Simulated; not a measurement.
# Li2Ga4Pd2, LDA: a self-consistent calculation at fixed positions

Program: an electronic-structure code (development build), plane waves with its own PAW datasets. The cell is strained, with displaced atoms. It was generated, and needn't be a real material.

## Input

Lengths are in Å, energies in eV and positions fractional. Keys for the starting density, mixing and convergence are left out.

```yaml
crystal:
  lattice:
    - [-3.096506, 6.368989, 2.888769]
    - [3.173549, 0.002312, 2.961188]
    - [3.206202, 3.254513, -0.030341]
  atoms:
    - { symbol: Li, position: [0.04492, 0.024033, 0.973408] }
    - { symbol: Li, position: [0.479871, 0.467384, 0.003478] }
    - { symbol: Ga, position: [0.148124, 0.35986, 0.237956] }
    - { symbol: Ga, position: [0.631724, 0.864104, 0.241077] }
    - { symbol: Ga, position: [0.378198, 0.163186, 0.777375] }
    - { symbol: Ga, position: [0.881842, 0.604742, 0.785625] }
    - { symbol: Pd, position: [0.265518, 0.743377, 0.50511], spin: 1, spin_axis: [-0.47582, -0.08581, -0.87535] }
    - { symbol: Pd, position: [0.777863, 0.321562, 0.512258], spin: 1, spin_axis: [-0.24804, 0.9687, -0.00936] }
kpoints:
  mp_grid: { grid: [3, 5, 5], shift: [0.5, 0.5, 0.0] }
magnetization:
  noncollinear: true
  spin_orbit: false
scf:
  occupations: { method: fermi_dirac, width: 0.0193 }
hamiltonian:
  pseudopotentials: { kind: paw }
  xc: lda
basis:
  ecutwfc: 420
```

## Result

- Free energy: -28923.8193 eV per cell, -3615.4774 eV per atom (its zero depends on the PAW datasets)
- Energy extrapolated to zero smearing: -28923.8171 eV per cell
- Valence electrons: 94
- k-points at the start of the run: 38
- Spin: spinor wavefunctions, with every site's spin moment under 0.01 μB

Electrons near each atom are the smooth valence density's integral over a sphere (radii in Å: Li 1.40, Ga 1.40, Pd 1.40). The spheres may overlap, only waves up to 11 Å⁻¹ are summed, and the values aren't ionic charges.

| Atom | Electrons |
|---|---|
| Li 1 | 2.98 |
| Li 2 | 3.00 |
| Ga 3 | 12.12 |
| Ga 4 | 12.04 |
| Ga 5 | 12.14 |
| Ga 6 | 12.08 |
| Pd 7 | 17.47 |
| Pd 8 | 17.40 |

Long-wave Fourier components of the smooth valence density, as its integral over the cell times exp(-iG·r), in electrons:

| h k l | d, Å | Re | Im |
|---|---|---|---|
| 1 0 0 | 7.073 | 0.43 | -2.24 |
| 1 0 1 | 3.891 | -1.60 | 0.84 |
| 0 1 1 | 3.820 | 8.40 | -5.36 |
| 0 0 1 | 3.640 | -17.2 | 1.41 |
| 0 1 0 | 3.630 | -8.84 | -2.05 |
| 1 -1 0 | 3.594 | -17.7 | -2.17 |
| 1 1 1 | 3.592 | -25.9 | 10.8 |
| 2 0 0 | 3.537 | -23.8 | 6.88 |
| 2 0 1 | 3.218 | -9.99 | -1.02 |
| 1 -1 -1 | 3.170 | -8.86 | 2.59 |
| 1 1 0 | 2.958 | -11.5 | -5.77 |
| 2 -1 0 | 2.899 | 2.10 | -5.46 |
| 1 0 -1 | 2.829 | 0.27 | -1.70 |
| 2 1 1 | 2.812 | -3.50 | 2.13 |

This state isn't known to be the ground state.
